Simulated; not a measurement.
# Ge2Ag2La2, PBEsol with spin-orbit coupling: a self-consistent calculation at fixed positions

Program: an electronic-structure code (development build), plane waves with its own PAW datasets. The cell matches entry 1509369 of the Crystallography Open Database, at 0.993 times its volume per atom.

## Input

Lengths are in Å, energies in eV and positions fractional. Keys for the starting density, mixing and convergence are left out.

```yaml
crystal:
  lattice:
    - [4.54869963, 0.0, 0.0]
    - [-2.27434981, 3.93928942, 0.0]
    - [0.0, 0.0, 7.87957665]
  atoms:
    - { symbol: Ge, position: [0.3333, 0.6667, 0.4582] }
    - { symbol: Ge, position: [0.6666, 0.3333, 0.9582] }
    - { symbol: Ag, position: [0.3333, 0.6667, 0.0014] }
    - { symbol: Ag, position: [0.6666, 0.3333, 0.5014] }
    - { symbol: La, position: [0.0, 0.0, 0.25] }
    - { symbol: La, position: [0.0, 0.0, 0.75] }
kpoints:
  mp_grid: { grid: [5, 5, 3], shift: [0.0, 0.0, 0.5] }
magnetization:
  noncollinear: true
  spin_orbit: true
scf:
  occupations: { method: fermi_dirac }
hamiltonian:
  pseudopotentials: { kind: paw_fr }
  xc: pbesol
basis:
  ecutwfc: 420
```

## Result

- Free energy: -35893.2739 eV per cell, -5982.2123 eV per atom (its zero depends on the PAW datasets)
- Energy extrapolated to zero smearing: -35893.2560 eV per cell
- Valence electrons: 88
- k-points at the start of the run: 24
- Spin: spinor wavefunctions, with every site's spin moment under 0.01 μB

Electrons near each atom are the smooth valence density's integral over a sphere (radii in Å: Ge 1.40, Ag 1.40, La 1.40). The spheres may overlap, only waves up to 11 Å⁻¹ are summed, and the values aren't ionic charges.

| Atom | Electrons |
|---|---|
| Ge 1 | 12.98 |
| Ge 2 | 12.98 |
| Ag 3 | 18.19 |
| Ag 4 | 18.19 |
| La 5 | 8.20 |
| La 6 | 8.20 |

Long-wave Fourier components of the smooth valence density, as the integral over the cell of the density times exp(-iG·r), in electrons:

| h k l | d, Å | Re | Im |
|---|---|---|---|
| 0 0 2 | 3.940 | 37.1 | 10.7 |
| 1 0 0 | 3.939 | -14.3 | -0.01 |
| 1 -1 0 | 3.939 | -14.3 | -0.01 |
| 0 1 0 | 3.939 | -14.3 | 0.00 |
| 1 0 1 | 3.523 | -5.03 | -6.54 |
| 1 0 -1 | 3.523 | 5.03 | -6.53 |
| 1 -1 1 | 3.523 | 5.03 | 6.54 |
| 1 -1 -1 | 3.523 | -5.03 | 6.53 |
| 0 1 1 | 3.523 | 5.03 | 6.54 |
| 0 1 -1 | 3.523 | -5.03 | 6.54 |
| 1 0 2 | 2.786 | -26.8 | -4.45 |
| 1 0 -2 | 2.786 | -26.8 | 4.44 |
| 1 -1 2 | 2.786 | -26.8 | -4.45 |
| 1 -1 -2 | 2.786 | -26.8 | 4.44 |

This state isn't known to be the ground state.
